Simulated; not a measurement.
# MoO3La, HSE06: a self-consistent calculation at fixed positions

Program: an electronic-structure code (development build), plane waves with its own PAW datasets. The cell is a known structure type with other elements put in, at an estimated volume. It was generated, and needn't be a real material.

## Input

Lengths are in Å, energies in eV and positions fractional. Keys for the starting density, mixing and convergence are left out.

```yaml
crystal:
  lattice:
    - [3.949837, 0.0, 0.0]
    - [0.0, 3.949837, 0.0]
    - [0.0, 0.0, 3.949837]
  atoms:
    - { symbol: Mo, position: [0.5, 0.5, 0.5], spin: 2.0 }
    - { symbol: O, position: [0.5, 0.5, 0.0], spin: 0.0 }
    - { symbol: O, position: [0.0, 0.5, 0.5], spin: 0.0 }
    - { symbol: O, position: [0.5, 0.0, 0.5], spin: 0.0 }
    - { symbol: La, position: [0.0, 0.0, 0.0], spin: 0.0 }
kpoints:
  mp_grid: { grid: [5, 5, 5], shift: [0, 0, 0] }
magnetization:
  spin_polarized: true
scf:
  occupations: { method: fermi_dirac }
hamiltonian:
  pseudopotentials: { kind: paw }
  xc: hse06
basis:
  ecutwfc: 420
```

## Result

- Free energy: -12918.2836 eV per cell, -2583.6567 eV per atom (its zero depends on the PAW datasets)
- Energy extrapolated to zero smearing: -12918.2705 eV per cell
- Valence electrons: 43
- k-points at the start of the run: 10
- Spin: collinear
- Total spin moment of the cell: about 2.8 μB

Electrons near each atom are the smooth valence density's integral over a sphere (radii in Å: Mo 1.40, O 0.95, La 1.40). The spheres may overlap, only waves up to 11 Å⁻¹ are summed, and the values aren't ionic charges. The spin moments are the program's own, from other spheres that don't overlap.

| Atom | Electrons | Spin moment, μB |
|---|---|---|
| Mo 1 | 13.68 | 1.29 |
| O 2 | 5.84 | 0.09 |
| O 3 | 5.84 | 0.09 |
| O 4 | 5.84 | 0.09 |
| La 5 | 8.06 | 0.09 |

Long-wave Fourier components of the smooth valence density, as its integral over the cell times exp(-iG·r), in electrons:

| h k l | d, Å | Re | Im |
|---|---|---|---|
| 0 0 1 | 3.950 | -9.03 | 0.00 |
| 0 1 0 | 3.950 | -9.03 | 0.00 |
| 1 0 0 | 3.950 | -9.03 | 0.00 |
| 0 1 1 | 2.793 | 6.30 | 0.00 |
| 0 1 -1 | 2.793 | 6.30 | 0.00 |
| 1 0 1 | 2.793 | 6.30 | 0.00 |
| 1 0 -1 | 2.793 | 6.30 | 0.00 |
| 1 1 0 | 2.793 | 6.30 | 0.00 |
| 1 -1 0 | 2.793 | 6.30 | 0.00 |
| 1 1 1 | 2.280 | 7.48 | 0.00 |
| 1 1 -1 | 2.280 | 7.48 | 0.00 |
| 1 -1 1 | 2.280 | 7.48 | 0.00 |
| 1 -1 -1 | 2.280 | 7.48 | 0.00 |
| 0 0 2 | 1.975 | 14.6 | 0.00 |

This state isn't known to be the ground state.
